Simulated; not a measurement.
# Cu2N2, a composed functional: a self-consistent calculation at fixed positions

Program: an electronic-structure code (development build), plane waves with its own PAW datasets. The cell is a known structure type with other elements put in, at an estimated volume. It was generated, and needn't be a real material.

## Input

Lengths are in Å, energies in eV and positions fractional. Keys for the starting density, mixing and convergence are left out.

```yaml
crystal:
  lattice:
    - [1.513567, 2.621573, 0.0]
    - [-1.513567, 2.621573, 0.0]
    - [0.0, 0.0, 4.924074]
  atoms:
    - { symbol: Cu, position: [0.66667, 0.66666, 0.0], spin: 1.0 }
    - { symbol: Cu, position: [0.33334, 0.33333, 0.5], spin: -1.0 }
    - { symbol: "N", position: [0.66667, 0.66666, 0.375] }
    - { symbol: "N", position: [0.33334, 0.33333, 0.875] }
kpoints:
  mp_grid: { grid: [7, 7, 4], shift: [0, 0, 0] }
magnetization:
  spin_polarized: true
scf:
  occupations: { method: fermi_dirac }
hamiltonian:
  pseudopotentials: { kind: paw }
  xc: { exchange: pbe, correlation: pbe, exx: { coeff: 0.092 } }
basis:
  ecutwfc: 420
```

## Result

- Free energy: -14012.4128 eV per cell, -3503.1032 eV per atom (its zero depends on the PAW datasets)
- Energy extrapolated to zero smearing: -14012.3813 eV per cell
- Valence electrons: 48
- k-points at the start of the run: 28
- Spin: collinear
- Total spin moment of the cell: about 0.7 μB

Electrons near each atom are the smooth valence density's integral over a sphere (radii in Å: Cu 1.40, N 1.02). The spheres may overlap, only waves up to 11 Å⁻¹ are summed, and the values aren't ionic charges. The spin moments are the program's own, from other spheres that don't overlap.

| Atom | Electrons | Spin moment, μB |
|---|---|---|
| Cu 1 | 19.90 | 0.14 |
| Cu 2 | 19.90 | 0.14 |
| N 3 | 4.99 | 0.16 |
| N 4 | 4.99 | 0.16 |

Long-wave Fourier components of the smooth valence density, as its integral over the cell times exp(-iG·r), in electrons:

| h k l | d, Å | Re | Im |
|---|---|---|---|
| 0 1 0 | 2.622 | -16.5 | 0.00 |
| 1 0 0 | 2.622 | -16.5 | 0.00 |
| 1 1 0 | 2.622 | -16.5 | 0.00 |
| 0 0 2 | 2.462 | 26.1 | 5.57 |
| 0 1 1 | 2.314 | 3.14 | 18.6 |
| 0 1 -1 | 2.314 | -3.14 | 18.6 |
| 1 0 1 | 2.314 | 3.14 | 18.6 |
| 1 0 -1 | 2.314 | -3.14 | 18.6 |
| 1 1 1 | 2.314 | -3.14 | -18.6 |
| 1 1 -1 | 2.314 | 3.14 | -18.6 |
| 0 1 2 | 1.795 | -10.3 | -1.62 |
| 0 1 -2 | 1.795 | -10.3 | 1.62 |
| 1 0 2 | 1.795 | -10.3 | -1.62 |
| 1 0 -2 | 1.795 | -10.3 | 1.62 |

This state isn't known to be the ground state.
